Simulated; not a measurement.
# SnSe4Cu2Hg, PBE: a self-consistent calculation at fixed positions

Program: an electronic-structure code (development build), plane waves with its own PAW datasets. The cell is strained, with displaced atoms. It was generated, and needn't be a real material.

## Input

Lengths are in Å, energies in eV and positions fractional. Keys for the starting density, mixing and convergence are left out.

```yaml
crystal:
  lattice:
    - [0.006224, 5.849652, 0.014516]
    - [5.817446, 0.006224, -0.015822]
    - [2.927331, 2.91372, -5.758216]
  atoms:
    - { symbol: Sn, position: [0.485472, 0.4986, 0.997392] }
    - { symbol: Se, position: [0.349373, 0.40115, 0.73321] }
    - { symbol: Se, position: [0.627751, 0.091047, 0.28457] }
    - { symbol: Se, position: [0.878425, 0.891009, 0.702665] }
    - { symbol: Se, position: [0.108161, 0.590428, 0.27253] }
    - { symbol: Cu, position: [0.697892, 0.284206, 0.517271] }
    - { symbol: Cu, position: [0.256769, 0.767824, 0.499108] }
    - { symbol: Hg, position: [0.969944, 0.991218, 0.036056] }
kpoints:
  mp_grid: { grid: [4, 4, 3], shift: [0.0, 0.0, 0.5] }
magnetization:
  spin_polarized: false
scf:
  occupations: { method: gaussian, width: 0.1714 }
  lower_state_search: "off"
hamiltonian:
  pseudopotentials: { kind: paw }
  xc: pbe
basis:
  ecutwfc: 420
```

## Result

- Free energy: -54965.5892 eV per cell, -6870.6987 eV per atom (its zero depends on the PAW datasets)
- Energy extrapolated to zero smearing: -54965.5868 eV per cell
- Valence electrons: 136
- k-points at the start of the run: 26
- Spin: not polarised

Electrons near each atom are the smooth valence density's integral over a sphere (radii in Å: Sn 1.40, Se 1.40, Cu 1.40, Hg 1.40). The spheres may overlap, only waves up to 11 Å⁻¹ are summed, and the values aren't ionic charges.

| Atom | Electrons |
|---|---|
| Sn 1 | 12.25 |
| Se 2 | 15.18 |
| Se 3 | 15.22 |
| Se 4 | 15.03 |
| Se 5 | 15.13 |
| Cu 6 | 18.58 |
| Cu 7 | 18.66 |
| Hg 8 | 18.75 |

Long-wave Fourier components of the smooth valence density, as its integral over the cell times exp(-iG·r), in electrons:

| h k l | d, Å | Re | Im |
|---|---|---|---|
| 0 0 1 | 5.757 | -17.1 | -2.09 |
| 1 0 0 | 5.226 | 2.15 | 0.85 |
| 1 0 1 | 5.205 | 11.6 | -3.73 |
| 0 1 1 | 5.204 | 5.84 | -5.83 |
| 0 1 0 | 5.181 | 3.25 | 1.80 |
| 1 1 1 | 4.129 | -7.20 | 2.30 |
| 1 -1 0 | 4.120 | -5.42 | 2.76 |
| 1 -1 -1 | 3.362 | 49.1 | -30.4 |
| 1 1 2 | 3.356 | 57.7 | -50.1 |
| 1 1 0 | 3.355 | 47.7 | 49.1 |
| 1 -1 1 | 3.339 | 50.1 | 50.2 |
| 1 0 -1 | 3.216 | 6.88 | 3.79 |
| 0 1 2 | 3.212 | 4.65 | -5.58 |
| 1 0 2 | 3.202 | 1.52 | -6.65 |

This state isn't known to be the ground state.
